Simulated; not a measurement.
# Sm2Pd4H2, r2SCAN +U: a self-consistent calculation at fixed positions

Program: an electronic-structure code (development build), plane waves with its own PAW datasets. The cell is a known structure type with other elements put in, at an estimated volume. It was generated, and needn't be a real material.

## Input

Lengths are in Å, energies in eV and positions fractional. Keys for the starting density, mixing and convergence are left out.

```yaml
crystal:
  lattice:
    - [6.03242929, 0.0, 0.0]
    - [0.0, 5.33133614, 0.0]
    - [0.0, 0.0, 3.66823936]
  atoms:
    - { symbol: Sm, position: [0.0, 0.256, 0.0], spin: 5.0 }
    - { symbol: Sm, position: [0.5, 0.744, 0.5], spin: -5.0 }
    - { symbol: Pd, position: [0.364, 0.469, 0.0], spin: 1.0 }
    - { symbol: Pd, position: [0.864, 0.531, 0.5], spin: -1.0 }
    - { symbol: Pd, position: [0.667, 0.003, 0.0], spin: 1.0 }
    - { symbol: Pd, position: [0.167, 0.997, 0.5], spin: -1.0 }
    - { symbol: H, position: [0.5275, 0.211, 0.0], spin: 0.0 }
    - { symbol: H, position: [0.0275, 0.789, 0.5], spin: 0.0 }
kpoints:
  mp_grid: { grid: [3, 4, 5], shift: [0.0, 0.0, 0.0] }
magnetization:
  spin_polarized: true
scf:
  occupations: { method: fermi_dirac, width: 0.0116 }
hamiltonian:
  pseudopotentials: { kind: paw }
  xc: r2scan
  hubbard:
    projectors: all-electron-ortho-atomic
    sites:
      - { species: Pd, l: d, u_eff: 2.8 }
      - { species: Sm, l: f, u_eff: 2.36 }
basis:
  ecutwfc: 500
```

## Result

- Free energy: -44481.1234 eV per cell, -5560.1404 eV per atom (its zero depends on the PAW datasets)
- Energy extrapolated to zero smearing: -44481.1231 eV per cell
- Valence electrons: 106
- k-points at the start of the run: 21
- Spin: collinear
- Total spin moment of the cell: about 0.0 μB

Electrons near each atom are the smooth valence density's integral over a sphere (radii in Å: Sm 1.40, Pd 1.40, H 0.66). The spheres may overlap, only waves up to 11 Å⁻¹ are summed, and the values aren't ionic charges. The spin moments are the program's own, from other spheres that don't overlap.

| Atom | Electrons | Spin moment, μB |
|---|---|---|
| Sm 1 | 14.49 | 5.38 |
| Sm 2 | 14.49 | -5.38 |
| Pd 3 | 17.76 | 0.02 |
| Pd 4 | 17.76 | -0.02 |
| Pd 5 | 18.00 | 0.01 |
| Pd 6 | 18.00 | -0.01 |
| H 7 | 0.90 | 0.00 |
| H 8 | 0.90 | 0.00 |

Long-wave Fourier components of the smooth valence density, as its integral over the cell times exp(-iG·r), in electrons:

| h k l | d, Å | Re | Im |
|---|---|---|---|
| 1 1 0 | 3.995 | -3.32 | -16.6 |
| 1 -1 0 | 3.995 | 3.32 | 16.6 |
| 1 0 1 | 3.134 | -11.1 | 2.92 |
| 1 0 -1 | 3.134 | -11.1 | 2.92 |
| 0 1 1 | 3.022 | 0.00 | -23.9 |
| 0 1 -1 | 3.022 | 0.00 | -23.9 |
| 2 0 0 | 3.016 | 3.82 | 2.46 |
| 1 1 1 | 2.702 | 2.23 | 34.5 |
| 1 1 -1 | 2.702 | 2.23 | 34.5 |
| 1 -1 1 | 2.702 | 2.23 | 34.5 |
| 1 -1 -1 | 2.702 | 2.23 | 34.5 |
| 0 2 0 | 2.666 | 24.2 | 0.00 |
| 2 1 0 | 2.625 | -7.89 | -38.5 |
| 2 -1 0 | 2.625 | -7.89 | -38.5 |

This state isn't known to be the ground state. An open f shell has many self-consistent states, and a run often ends in a higher one.
